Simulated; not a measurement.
# AlTl2Sc, PBE: a self-consistent calculation at fixed positions

Program: an electronic-structure code (development build), plane waves with its own PAW datasets. The cell is a known structure type with other elements put in, then strained and with its atoms displaced. It was generated, and needn't be a real material.

## Input

Lengths are in Å, energies in eV and positions fractional. Keys for the starting density, mixing and convergence are left out.

```yaml
crystal:
  lattice:
    - [0.010055, 3.544014, 3.54757]
    - [3.544581, -0.010924, 3.568549]
    - [3.541767, 3.562179, -0.00811]
  atoms:
    - { symbol: Al, position: [0.007325, 0.012563, 0.993162] }
    - { symbol: Tl, position: [0.25649, 0.220029, 0.264857] }
    - { symbol: Tl, position: [0.729775, 0.76763, 0.744172] }
    - { symbol: Sc, position: [0.505206, 0.503177, 0.486312] }
kpoints:
  mp_grid: { grid: [5, 5, 5], shift: [0.5, 0.5, 0.0] }
magnetization:
  spin_polarized: false
scf:
  occupations: { method: fermi_dirac }
  lower_state_search: "off"
hamiltonian:
  pseudopotentials: { kind: paw }
  xc: pbe
basis:
  ecutwfc: 420
```

## Result

- Free energy: -25561.1590 eV per cell, -6390.2898 eV per atom (its zero depends on the PAW datasets)
- Energy extrapolated to zero smearing: -25561.1155 eV per cell
- Valence electrons: 40
- k-points at the start of the run: 63
- Spin: not polarised

Electrons near each atom are the smooth valence density's integral over a sphere (radii in Å: Al 1.40, Tl 1.40, Sc 1.40). The spheres may overlap, only waves up to 11 Å⁻¹ are summed, and the values aren't ionic charges.

| Atom | Electrons |
|---|---|
| Al 1 | 1.85 |
| Tl 2 | 11.44 |
| Tl 3 | 11.43 |
| Sc 4 | 9.46 |

Long-wave Fourier components of the smooth valence density, as its integral over the cell times exp(-iG·r), in electrons:

| h k l | d, Å | Re | Im |
|---|---|---|---|
| 0 1 0 | 4.116 | -3.91 | 0.17 |
| 0 0 1 | 4.112 | -7.75 | -0.60 |
| 1 1 1 | 4.099 | -6.60 | -0.36 |
| 1 0 0 | 4.084 | -8.09 | 0.14 |
| 1 1 0 | 3.562 | -8.21 | -1.83 |
| 1 0 1 | 3.558 | -8.11 | 0.15 |
| 0 1 1 | 3.538 | -8.21 | 0.28 |
| 0 1 -1 | 2.528 | 16.3 | 0.14 |
| 1 2 1 | 2.515 | 16.3 | 1.06 |
| 1 1 2 | 2.512 | 16.4 | 0.91 |
| 2 1 1 | 2.507 | 16.3 | 1.05 |
| 1 -1 0 | 2.506 | 16.1 | -0.02 |
| 1 0 -1 | 2.506 | 16.4 | 0.14 |
| 1 2 0 | 2.153 | -6.40 | 0.12 |

This state isn't known to be the ground state.
